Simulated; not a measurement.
# GdInGa3, PBE: a self-consistent calculation at fixed positions

Program: an electronic-structure code (development build), plane waves with its own PAW datasets. The cell is a known structure type with other elements put in, then strained and with its atoms displaced. It was generated, and needn't be a real material.

## Input

Lengths are in Å, energies in eV and positions fractional. Keys for the starting density, mixing and convergence are left out.

```yaml
crystal:
  lattice:
    - [-0.005255, 4.246324, 0.004835]
    - [4.236116, -0.005255, 0.033962]
    - [2.072008, 2.114353, -5.523822]
  atoms:
    - { symbol: Gd, position: [0.155145, 0.146171, 0.735824] }
    - { symbol: In, position: [0.489955, 0.515731, 0.002361] }
    - { symbol: Ga, position: [0.90899, 0.38352, 0.276761] }
    - { symbol: Ga, position: [0.374246, 0.808468, 0.268895] }
    - { symbol: Ga, position: [0.764699, 0.750212, 0.53659] }
kpoints:
  mp_grid: { grid: [5, 5, 3], shift: [0.0, 0.0, 0.0] }
magnetization:
  spin_polarized: true
scf:
  occupations: { method: fermi_dirac }
hamiltonian:
  pseudopotentials: { kind: paw }
  xc: pbe
basis:
  ecutwfc: 420
```

## Result

- Free energy: -26279.4357 eV per cell, -5255.8871 eV per atom (its zero depends on the PAW datasets)
- Energy extrapolated to zero smearing: -26279.3769 eV per cell
- Valence electrons: 70
- k-points at the start of the run: 38
- Spin: collinear
- Total spin moment of the cell: about 7.0 μB

Electrons near each atom are the smooth valence density's integral over a sphere (radii in Å: Gd 1.40, In 1.40, Ga 1.40). The spheres may overlap, only waves up to 11 Å⁻¹ are summed, and the values aren't ionic charges. The spin moments are the program's own, from other spheres that don't overlap.

| Atom | Electrons | Spin moment, μB |
|---|---|---|
| Gd 1 | 15.75 | 6.88 |
| In 2 | 11.88 | 0.00 |
| Ga 3 | 12.28 | -0.01 |
| Ga 4 | 12.33 | -0.01 |
| Ga 5 | 12.32 | -0.01 |

Long-wave Fourier components of the smooth valence density, as its integral over the cell times exp(-iG·r), in electrons:

| h k l | d, Å | Re | Im |
|---|---|---|---|
| 0 0 1 | 5.543 | -4.97 | -5.45 |
| 0 1 0 | 3.978 | -5.52 | 3.94 |
| 1 0 0 | 3.968 | 0.23 | -2.53 |
| 1 0 1 | 3.962 | -5.12 | -3.68 |
| 0 1 1 | 3.936 | 1.38 | 3.41 |
| 1 -1 0 | 3.003 | 9.57 | 4.95 |
| 1 1 1 | 2.995 | 9.30 | -4.57 |
| 0 1 -1 | 2.807 | -15.0 | -16.4 |
| 1 0 -1 | 2.791 | -13.4 | -12.8 |
| 1 0 2 | 2.784 | -10.3 | 16.7 |
| 0 0 2 | 2.771 | -11.3 | -0.94 |
| 0 1 2 | 2.763 | -7.13 | 11.4 |
| 1 -1 1 | 2.651 | 5.33 | 28.2 |
| 1 1 0 | 2.649 | -3.41 | -24.0 |

This state isn't known to be the ground state.
